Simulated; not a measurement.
# K2NiO2SeLu, a composed functional: a self-consistent calculation at fixed positions

Program: an electronic-structure code (development build), plane waves with its own PAW datasets. The cell is a stack of two films. It was generated, and needn't be a real material.

## Input

Lengths are in Å, energies in eV and positions fractional. Keys for the starting density, mixing and convergence are left out.

```yaml
crystal:
  lattice:
    - [3.840074, 0.042279, 0.009275]
    - [0.042279, 3.98841, 0.017859]
    - [0.022365, 0.043064, 9.561736]
  atoms:
    - { symbol: K, position: [0.63209, 0.697922, 0.131172] }
    - { symbol: K, position: [0.643084, 0.634612, 0.570789] }
    - { symbol: Ni, position: [0.159691, 0.219735, 0.338553] }
    - { symbol: O, position: [0.117496, 0.186733, 0.536891] }
    - { symbol: O, position: [0.09047, 0.243444, 0.125028] }
    - { symbol: Se, position: [0.966618, 0.575029, 0.833878] }
    - { symbol: Lu, position: [0.436107, 0.151715, 0.837687] }
kpoints:
  mp_grid: { grid: [5, 5, 2], shift: [0.5, 0.0, 0.0] }
magnetization:
  spin_polarized: true
scf:
  occupations: { method: fermi_dirac }
hamiltonian:
  pseudopotentials: { kind: paw }
  xc: { exchange: r2scan, correlation: pbe }
basis:
  ecutwfc: 500
```

## Result

- Free energy: -30287.1661 eV per cell, -4326.7380 eV per atom (its zero depends on the PAW datasets)
- Energy extrapolated to zero smearing: -30287.1442 eV per cell
- Valence electrons: 89
- k-points at the start of the run: 26
- Spin: collinear
- Total spin moment of the cell: about 1.3 μB

Electrons near each atom are the smooth valence density's integral over a sphere (radii in Å: K 1.40, Ni 1.38, O 0.95, Se 1.40, Lu 1.40). The spheres may overlap, only waves up to 11 Å⁻¹ are summed, and the values aren't ionic charges. The spin moments are the program's own, from other spheres that don't overlap.

| Atom | Electrons | Spin moment, μB |
|---|---|---|
| K 1 | 7.90 | 0.00 |
| K 2 | 7.94 | 0.00 |
| Ni 3 | 17.30 | 1.16 |
| O 4 | 5.57 | 0.10 |
| O 5 | 5.54 | 0.07 |
| Se 6 | 15.39 | 0.00 |
| Lu 7 | 22.84 | -0.01 |

Long-wave Fourier components of the smooth valence density, as its integral over the cell times exp(-iG·r), in electrons:

| h k l | d, Å | Re | Im |
|---|---|---|---|
| 0 0 1 | 9.561 | 7.48 | 13.3 |
| 0 0 2 | 4.781 | -14.3 | 24.3 |
| 0 1 0 | 3.988 | -1.14 | -24.6 |
| 1 0 0 | 3.839 | 2.97 | -14.5 |
| 0 1 1 | 3.692 | -5.06 | 0.54 |
| 0 1 -1 | 3.669 | 3.42 | 5.67 |
| 1 0 1 | 3.569 | -13.4 | -7.69 |
| 1 0 -1 | 3.557 | -0.85 | 15.8 |
| 0 0 3 | 3.187 | -28.0 | 1.73 |
| 0 1 2 | 3.076 | 20.5 | 14.1 |
| 0 1 -2 | 3.049 | -22.8 | 2.12 |
| 1 0 2 | 3.000 | 17.1 | 8.58 |
| 1 0 -2 | 2.987 | -17.2 | 4.16 |
| 1 1 0 | 2.796 | -40.2 | -14.2 |

This state isn't known to be the ground state.
